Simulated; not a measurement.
# Ba2YCu3O7N, revPBE: a self-consistent calculation at fixed positions

Program: an electronic-structure code (development build), plane waves with its own PAW datasets. The cell is a crystal's, with a point defect. It was generated, and needn't be a real material.

## Input

Lengths are in Å, energies in eV and positions fractional. Keys for the starting density, mixing and convergence are left out.

```yaml
crystal:
  lattice:
    - [3.769456, -0.035249, -0.017194]
    - [-0.035858, 3.883074, 0.001746]
    - [-0.052506, 0.00524, 11.976158]
  atoms:
    - { symbol: Ba, position: [0.492306, 0.492808, 0.183905] }
    - { symbol: Ba, position: [0.503024, 0.501225, 0.81624] }
    - { symbol: "Y", position: [0.498565, 0.498811, 0.501566] }
    - { symbol: Cu, position: [0.997534, 0.009943, 0.000228] }
    - { symbol: Cu, position: [0.006272, 0.014621, 0.356891] }
    - { symbol: Cu, position: [0.998569, 0.998031, 0.642909] }
    - { symbol: O, position: [0.002832, 0.99465, 0.159108] }
    - { symbol: O, position: [0.999164, 0.992729, 0.835762] }
    - { symbol: O, position: [0.508743, 0.009677, 0.372718] }
    - { symbol: O, position: [0.497026, 0.016591, 0.62366] }
    - { symbol: O, position: [0.007565, 0.512003, 0.375476] }
    - { symbol: O, position: [0.999541, 0.512217, 0.622725] }
    - { symbol: O, position: [0.009494, 0.492264, 0.003757] }
    - { symbol: "N", position: [0.161075, 0.987077, 0.481469] }
kpoints:
  mp_grid: { grid: [5, 5, 2], shift: [0.5, 0.0, 0.0] }
magnetization:
  spin_polarized: false
scf:
  occupations: { method: fermi_dirac, width: 0.024 }
  lower_state_search: "off"
hamiltonian:
  pseudopotentials: { kind: paw }
  xc: revpbe
basis:
  ecutwfc: 420
```

## Result

- Free energy: -40018.2362 eV per cell, -2858.4454 eV per atom (its zero depends on the PAW datasets)
- Energy extrapolated to zero smearing: -40018.2336 eV per cell
- Valence electrons: 135
- k-points at the start of the run: 26
- Spin: not polarised

Electrons near each atom are the smooth valence density's integral over a sphere (radii in Å: Ba 1.40, Y 1.40, Cu 1.40, O 0.95, N 1.02). The spheres may overlap, only waves up to 11 Å⁻¹ are summed, and the values aren't ionic charges.

| Atom | Electrons |
|---|---|
| Ba 1 | 7.42 |
| Ba 2 | 7.40 |
| Y 3 | 9.11 |
| Cu 4 | 19.09 |
| Cu 5 | 20.23 |
| Cu 6 | 19.41 |
| O 7 | 5.62 |
| O 8 | 5.61 |
| O 9 | 5.69 |
| O 10 | 5.69 |
| O 11 | 5.70 |
| O 12 | 5.70 |
| O 13 | 5.61 |
| N 14 | 5.04 |

Long-wave Fourier components of the smooth valence density, as its integral over the cell times exp(-iG·r), in electrons:

| h k l | d, Å | Re | Im |
|---|---|---|---|
| 0 0 1 | 11.976 | -16.9 | -0.67 |
| 0 0 2 | 5.988 | 13.6 | 0.34 |
| 0 0 3 | 3.992 | 33.2 | -1.63 |
| 0 1 0 | 3.883 | 39.3 | -2.08 |
| 1 0 0 | 3.769 | 48.2 | -4.20 |
| 0 1 1 | 3.694 | -5.87 | -0.79 |
| 0 1 -1 | 3.692 | -3.12 | -0.28 |
| 1 0 -1 | 3.604 | 8.23 | 3.80 |
| 1 0 1 | 3.586 | 5.68 | 3.17 |
| 0 1 2 | 3.259 | 3.08 | 0.10 |
| 0 1 -2 | 3.257 | 1.02 | -1.56 |
| 1 0 -2 | 3.203 | 9.35 | -3.00 |
| 1 0 2 | 3.177 | 11.2 | -2.73 |
| 0 0 4 | 2.994 | -22.8 | -0.22 |

This state isn't known to be the ground state.
